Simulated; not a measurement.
# KAs4O6Br, PBE: a self-consistent calculation at fixed positions

Program: an electronic-structure code (development build), plane waves with its own PAW datasets. The cell is strained, with displaced atoms. It was generated, and needn't be a real material.

## Input

Lengths are in Å, energies in eV and positions fractional. Keys for the starting density, mixing and convergence are left out.

```yaml
crystal:
  lattice:
    - [5.340576, -0.006544, -0.004062]
    - [-2.675955, 4.62173, -0.017018]
    - [-0.006919, -0.037468, 9.099678]
  atoms:
    - { symbol: K, position: [0.996006, 0.995006, 0.50101] }
    - { symbol: As, position: [0.333405, 0.650525, 0.205398] }
    - { symbol: As, position: [0.680164, 0.337263, 0.211159] }
    - { symbol: As, position: [0.340154, 0.68124, 0.790925] }
    - { symbol: As, position: [0.686609, 0.34833, 0.784217] }
    - { symbol: O, position: [0.51188, 0.014168, 0.313737] }
    - { symbol: O, position: [0.497052, 0.506412, 0.315536] }
    - { symbol: O, position: [0.016592, 0.517278, 0.313594] }
    - { symbol: O, position: [0.003135, 0.508538, 0.683075] }
    - { symbol: O, position: [0.506535, 0.512862, 0.673617] }
    - { symbol: O, position: [0.490638, 0.000241, 0.686778] }
    - { symbol: Br, position: [0.996566, 0.994717, 0.011301] }
kpoints:
  mp_grid: { grid: [4, 4, 2], shift: [0.0, 0.5, 0.5] }
magnetization:
  spin_polarized: false
scf:
  occupations: { method: gaussian, width: 0.0572 }
  lower_state_search: "off"
hamiltonian:
  pseudopotentials: { kind: paw }
  xc: pbe
basis:
  ecutwfc: 420
```

## Result

- Free energy: -27150.6526 eV per cell, -2262.5544 eV per atom (its zero depends on the PAW datasets)
- Energy extrapolated to zero smearing: -27150.6526 eV per cell
- Valence electrons: 112
- k-points at the start of the run: 16
- Spin: not polarised

Electrons near each atom are the smooth valence density's integral over a sphere (radii in Å: K 1.40, As 1.40, O 0.95, Br 1.40). The spheres may overlap, only waves up to 11 Å⁻¹ are summed, and the values aren't ionic charges.

| Atom | Electrons |
|---|---|
| K 1 | 7.78 |
| As 2 | 15.03 |
| As 3 | 14.97 |
| As 4 | 14.92 |
| As 5 | 15.01 |
| O 6 | 5.74 |
| O 7 | 5.78 |
| O 8 | 5.80 |
| O 9 | 5.81 |
| O 10 | 5.68 |
| O 11 | 5.79 |
| Br 12 | 6.03 |

Long-wave Fourier components of the smooth valence density, as its integral over the cell times exp(-iG·r), in electrons:

| h k l | d, Å | Re | Im |
|---|---|---|---|
| 0 0 1 | 9.099 | -2.10 | -0.47 |
| 1 -1 0 | 4.628 | -23.7 | 0.64 |
| 1 0 0 | 4.619 | -21.6 | 1.24 |
| 0 1 0 | 4.618 | -24.6 | 2.02 |
| 0 0 2 | 4.550 | -51.8 | -2.45 |
| 0 1 -1 | 4.132 | -1.66 | -0.65 |
| 1 -1 1 | 4.130 | -2.66 | -0.67 |
| 1 0 -1 | 4.127 | -2.49 | -0.11 |
| 1 -1 -1 | 4.121 | -5.53 | 2.55 |
| 1 0 1 | 4.109 | -3.44 | -0.52 |
| 0 1 1 | 4.105 | -5.32 | 1.40 |
| 0 1 -2 | 3.255 | 33.8 | -1.24 |
| 1 0 -2 | 3.250 | 31.3 | -1.35 |
| 1 -1 2 | 3.249 | 34.1 | -0.86 |

This state isn't known to be the ground state.
